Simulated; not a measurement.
# Cd2Cu2F8, a composed functional: a self-consistent calculation at fixed positions

Program: an electronic-structure code (development build), plane waves with its own PAW datasets. The cell is a slab in vacuum. It was generated, and needn't be a real material.

## Input

Lengths are in Å, energies in eV and positions fractional. Keys for the starting density, mixing and convergence are left out.

```yaml
crystal:
  lattice:
    - [5.304727, 0.0, 0.0]
    - [-2.53944, -5.7323, 0.0]
    - [0.0, 0.0, 21.47423162]
  atoms:
    - { symbol: Cd, position: [0.813328, 0.672718, 0.51050352] }
    - { symbol: Cd, position: [0.238707, 0.518802, 0.39582324] }
    - { symbol: Cu, position: [0.534872, 0.100349, 0.45431819] }
    - { symbol: Cu, position: [0.114017, 0.293897, 0.56115013] }
    - { symbol: F, position: [0.658746, 0.971968, 0.52499133] }
    - { symbol: F, position: [0.177724, 0.00931, 0.55008597] }
    - { symbol: F, position: [0.210839, 0.812432, 0.43885048] }
    - { symbol: F, position: [0.727495, 0.787952, 0.41474904] }
    - { symbol: F, position: [0.075682, 0.573102, 0.5750924] }
    - { symbol: F, position: [0.598005, 0.605037, 0.60417676] }
    - { symbol: F, position: [0.354458, 0.415793, 0.49032112] }
    - { symbol: F, position: [0.881448, 0.401759, 0.45890299] }
kpoints:
  mp_grid: { grid: [4, 3, 1], shift: [0.0, 0.0, 0.0] }
magnetization:
  spin_polarized: false
scf:
  occupations: { method: fermi_dirac }
  lower_state_search: "off"
hamiltonian:
  pseudopotentials: { kind: paw }
  xc: { exchange: { rpbe: 0.54, slater: 0.46 }, correlation: vwn5 }
efield:
  axis: 3
  dipole_correction: true
  amplitude: 0.196
basis:
  ecutwfc: 420
```

## Result

- Free energy: -36135.7761 eV per cell, -3011.3147 eV per atom (its zero depends on the PAW datasets)
- Energy extrapolated to zero smearing: -36135.5911 eV per cell
- Valence electrons: 134
- k-points at the start of the run: 7
- Spin: not polarised

Electrons near each atom are the smooth valence density's integral over a sphere (radii in Å: Cd 1.40, Cu 1.40, F 0.96). The spheres may overlap, only waves up to 11 Å⁻¹ are summed, and the values aren't ionic charges.

| Atom | Electrons |
|---|---|
| Cd 1 | 18.61 |
| Cd 2 | 18.54 |
| Cu 3 | 18.36 |
| Cu 4 | 18.48 |
| F 5 | 6.62 |
| F 6 | 6.62 |
| F 7 | 6.69 |
| F 8 | 6.62 |
| F 9 | 6.63 |
| F 10 | 6.50 |
| F 11 | 6.69 |
| F 12 | 6.71 |

Long-wave Fourier components of the smooth valence density, as its integral over the cell times exp(-iG·r), in electrons:

| h k l | d, Å | Re | Im |
|---|---|---|---|
| 0 0 1 | 21.474 | -122 | -6.59 |
| 0 0 2 | 10.737 | 91.8 | 9.80 |
| 0 0 3 | 7.158 | -52.2 | -8.11 |
| 0 1 0 | 5.732 | -21.1 | 4.26 |
| 0 1 1 | 5.538 | 20.6 | -1.56 |
| 0 1 -1 | 5.538 | 12.4 | -4.25 |
| 0 0 4 | 5.369 | 15.2 | 2.54 |
| 0 1 2 | 5.057 | -12.0 | -1.17 |
| 0 1 -2 | 5.057 | 1.98 | 0.52 |
| 1 0 0 | 4.850 | 5.00 | -8.58 |
| 1 -1 0 | 4.778 | 0.36 | 12.6 |
| 1 0 1 | 4.731 | -8.83 | 12.9 |
| 1 0 -1 | 4.731 | -0.60 | -2.18 |
| 1 -1 1 | 4.664 | 3.53 | 2.57 |

This state isn't known to be the ground state.
